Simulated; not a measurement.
# Cu2K2O4, LDA: a self-consistent calculation at fixed positions

Program: an electronic-structure code (development build), plane waves with its own PAW datasets. The cell matches entry 1530993 of the Crystallography Open Database, at 1.018 times its volume per atom.

## Input

Lengths are in Å, energies in eV and positions fractional. Keys for the starting density, mixing and convergence are left out.

```yaml
crystal:
  lattice:
    - [2.20081442, 5.88510351, 0.0]
    - [2.20081442, -5.88510351, 0.0]
    - [0.0, 0.0, -5.44997106]
  atoms:
    - { symbol: Cu, position: [0.0059, 0.9941, 0.75], spin: 1, spin_axis: [-0.71434, -0.33762, 0.61297] }
    - { symbol: Cu, position: [0.9941, 0.0059, 0.25], spin: 1, spin_axis: [-0.63332, -0.74534, 0.20826] }
    - { symbol: K, position: [0.3005, 0.6995, 0.75] }
    - { symbol: K, position: [0.6995, 0.3005, 0.25] }
    - { symbol: O, position: [0.1049, 0.8951, 0.0] }
    - { symbol: O, position: [0.8951, 0.1049, 0.5] }
    - { symbol: O, position: [0.8951, 0.1049, 0.0] }
    - { symbol: O, position: [0.1049, 0.8951, 0.5] }
kpoints:
  mp_grid: { grid: [5, 5, 4], shift: [0.5, 0.5, 0.5] }
magnetization:
  noncollinear: true
  spin_orbit: false
scf:
  occupations: { method: fermi_dirac, width: 0.0208 }
hamiltonian:
  pseudopotentials: { kind: paw }
  xc: lda
basis:
  ecutwfc: 420
```

## Result

- Free energy: -18322.8901 eV per cell, -2290.3613 eV per atom (its zero depends on the PAW datasets)
- Energy extrapolated to zero smearing: -18322.8901 eV per cell
- Valence electrons: 80
- k-points at the start of the run: 18
- Spin: spinor wavefunctions, with every site's spin moment under 0.01 μB

Electrons near each atom are the smooth valence density's integral over a sphere (radii in Å: Cu 1.40, K 1.40, O 0.95). The spheres may overlap, only waves up to 11 Å⁻¹ are summed, and the values aren't ionic charges.

| Atom | Electrons |
|---|---|
| Cu 1 | 19.83 |
| Cu 2 | 19.83 |
| K 3 | 7.85 |
| K 4 | 7.85 |
| O 5 | 5.59 |
| O 6 | 5.59 |
| O 7 | 5.59 |
| O 8 | 5.59 |

Long-wave Fourier components of the smooth valence density, as its integral over the cell times exp(-iG·r), in electrons:

| h k l | d, Å | Re | Im |
|---|---|---|---|
| 1 -1 0 | 5.885 | 28.4 | 0.00 |
| 0 1 0 | 4.123 | 44.7 | 0.00 |
| 1 0 0 | 4.123 | 44.7 | 0.00 |
| 1 -1 1 | 3.999 | -5.06 | 0.00 |
| 1 -1 -1 | 3.999 | 5.06 | 0.00 |
| 0 1 1 | 3.288 | -11.5 | 0.00 |
| 0 1 -1 | 3.288 | 11.5 | 0.00 |
| 1 0 1 | 3.288 | 11.5 | 0.00 |
| 1 0 -1 | 3.288 | -11.5 | 0.00 |
| 2 -2 0 | 2.943 | 15.5 | 0.00 |
| 1 -2 0 | 2.929 | 29.3 | 0.00 |
| 2 -1 0 | 2.929 | 29.3 | 0.00 |
| 0 0 2 | 2.725 | -19.9 | 0.00 |
| 2 -2 1 | 2.589 | 12.3 | 0.00 |

This state isn't known to be the ground state.
